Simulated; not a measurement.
# S2NaCr, PBE: a self-consistent calculation at fixed positions

Program: an electronic-structure code (development build), plane waves with its own PAW datasets. The cell is a crystal's, with a point defect. It was generated, and needn't be a real material.

## Input

Lengths are in Å, energies in eV and positions fractional. Keys for the starting density, mixing and convergence are left out.

```yaml
crystal:
  lattice:
    - [3.556019, 0.032731, 0.032647]
    - [-1.749664, 3.107968, 0.009978]
    - [-1.708546, 1.08091, 6.310507]
  atoms:
    - { symbol: S, position: [0.458099, 0.471241, 0.506133] }
    - { symbol: Na, position: [0.217384, 0.696036, 0.774672] }
    - { symbol: S, position: [0.796377, 0.316828, 0.225764] }
    - { symbol: Cr, position: [0.025406, 0.02258, 0.984545] }
kpoints:
  mp_grid: { grid: [6, 6, 3], shift: [0.0, 0.0, 0.0] }
magnetization:
  spin_polarized: false
scf:
  occupations: { method: fermi_dirac }
  lower_state_search: "off"
hamiltonian:
  pseudopotentials: { kind: paw }
  xc: pbe
basis:
  ecutwfc: 420
```

## Result

- Free energy: -6664.1754 eV per cell, -1666.0439 eV per atom (its zero depends on the PAW datasets)
- Energy extrapolated to zero smearing: -6664.0620 eV per cell
- Valence electrons: 35
- k-points at the start of the run: 56
- Spin: not polarised

Electrons near each atom are the smooth valence density's integral over a sphere (radii in Å: S 1.32, Na 1.40, Cr 1.40). The spheres may overlap, only waves up to 11 Å⁻¹ are summed, and the values aren't ionic charges.

| Atom | Electrons |
|---|---|
| S 1 | 5.11 |
| Na 2 | 8.75 |
| S 3 | 5.13 |
| Cr 4 | 13.06 |

Long-wave Fourier components of the smooth valence density, as the integral over the cell of the density times exp(-iG·r), in electrons:

| h k l | d, Å | Re | Im |
|---|---|---|---|
| 0 0 1 | 6.317 | 9.48 | 4.59 |
| 0 0 2 | 3.158 | 3.33 | 2.61 |
| 1 0 0 | 3.085 | 8.84 | -6.22 |
| 0 1 0 | 3.074 | 3.46 | 2.11 |
| 1 -1 -1 | 3.023 | 6.51 | 2.69 |
| 0 1 1 | 2.982 | 2.88 | -0.67 |
| 1 0 -1 | 2.937 | 2.95 | -2.75 |
| 1 -1 0 | 2.924 | 2.73 | 0.53 |
| 1 0 1 | 2.632 | 18.7 | -0.09 |
| 0 1 -1 | 2.588 | 16.9 | 0.39 |
| 1 -1 -2 | 2.565 | 17.8 | -0.66 |
| 0 1 2 | 2.431 | 6.73 | -4.16 |
| 1 -1 1 | 2.393 | 4.20 | -3.72 |
| 1 0 -2 | 2.377 | 2.24 | 0.78 |

This state isn't known to be the ground state. Spin polarisation was switched off, and a magnetic state may lie much lower.
